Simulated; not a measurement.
# La2Pd2O2P2, BLYP with spin-orbit coupling: a self-consistent calculation at fixed positions

Program: an electronic-structure code (development build), plane waves with its own PAW datasets. The cell is a known structure type with other elements put in, at an estimated volume. It was generated, and needn't be a real material.

## Input

Lengths are in Å, energies in eV and positions fractional. Keys for the starting density, mixing and convergence are left out.

```yaml
crystal:
  lattice:
    - [4.137578, 0.0, 0.0]
    - [0.0, 4.137578, 0.0]
    - [0.0, 0.0, 8.283133]
  atoms:
    - { symbol: La, position: [0.25, 0.25, 0.1531] }
    - { symbol: La, position: [0.75, 0.75, 0.8469] }
    - { symbol: Pd, position: [0.75, 0.25, 0.5] }
    - { symbol: Pd, position: [0.25, 0.75, 0.5] }
    - { symbol: O, position: [0.75, 0.25, 0.0] }
    - { symbol: O, position: [0.25, 0.75, 0.0] }
    - { symbol: P, position: [0.25, 0.25, 0.626] }
    - { symbol: P, position: [0.75, 0.75, 0.374] }
kpoints:
  mp_grid: { grid: [4, 4, 2], shift: [0.0, 0.0, 0.0] }
magnetization:
  noncollinear: true
  spin_orbit: true
scf:
  occupations: { method: fermi_dirac, width: 0.0768 }
hamiltonian:
  pseudopotentials: { kind: paw_fr }
  xc: blyp
basis:
  ecutwfc: 420
```

## Result

- Free energy: -29196.2166 eV per cell, -3649.5271 eV per atom (its zero depends on the PAW datasets)
- Energy extrapolated to zero smearing: -29196.1883 eV per cell
- Valence electrons: 80
- k-points at the start of the run: 12
- Spin: spinor wavefunctions, with every site's spin moment under 0.01 μB

Electrons near each atom are the smooth valence density's integral over a sphere (radii in Å: La 1.40, Pd 1.40, O 0.95, P 1.39). The spheres may overlap, only waves up to 11 Å⁻¹ are summed, and the values aren't ionic charges.

| Atom | Electrons |
|---|---|
| La 1 | 8.22 |
| La 2 | 8.22 |
| Pd 3 | 17.78 |
| Pd 4 | 17.78 |
| O 5 | 5.69 |
| O 6 | 5.69 |
| P 7 | 5.04 |
| P 8 | 5.04 |

Long-wave Fourier components of the smooth valence density, as its integral over the cell times exp(-iG·r), in electrons:

| h k l | d, Å | Re | Im |
|---|---|---|---|
| 0 0 1 | 8.283 | -17.5 | 0.00 |
| 0 0 2 | 4.142 | 34.5 | 0.00 |
| 0 1 1 | 3.701 | -5.21 | 0.00 |
| 0 1 -1 | 3.701 | 5.21 | 0.00 |
| 1 0 1 | 3.701 | -5.21 | 0.00 |
| 1 0 -1 | 3.701 | 5.21 | 0.00 |
| 0 1 2 | 2.927 | -10.7 | 0.00 |
| 0 1 -2 | 2.927 | 10.7 | 0.00 |
| 1 0 2 | 2.927 | -10.7 | 0.00 |
| 1 0 -2 | 2.927 | 10.7 | 0.00 |
| 1 1 0 | 2.926 | 20.7 | 0.00 |
| 1 -1 0 | 2.926 | -20.7 | 0.00 |
| 0 0 3 | 2.761 | -17.5 | 0.00 |
| 1 1 1 | 2.759 | -15.0 | 0.00 |

This state isn't known to be the ground state.
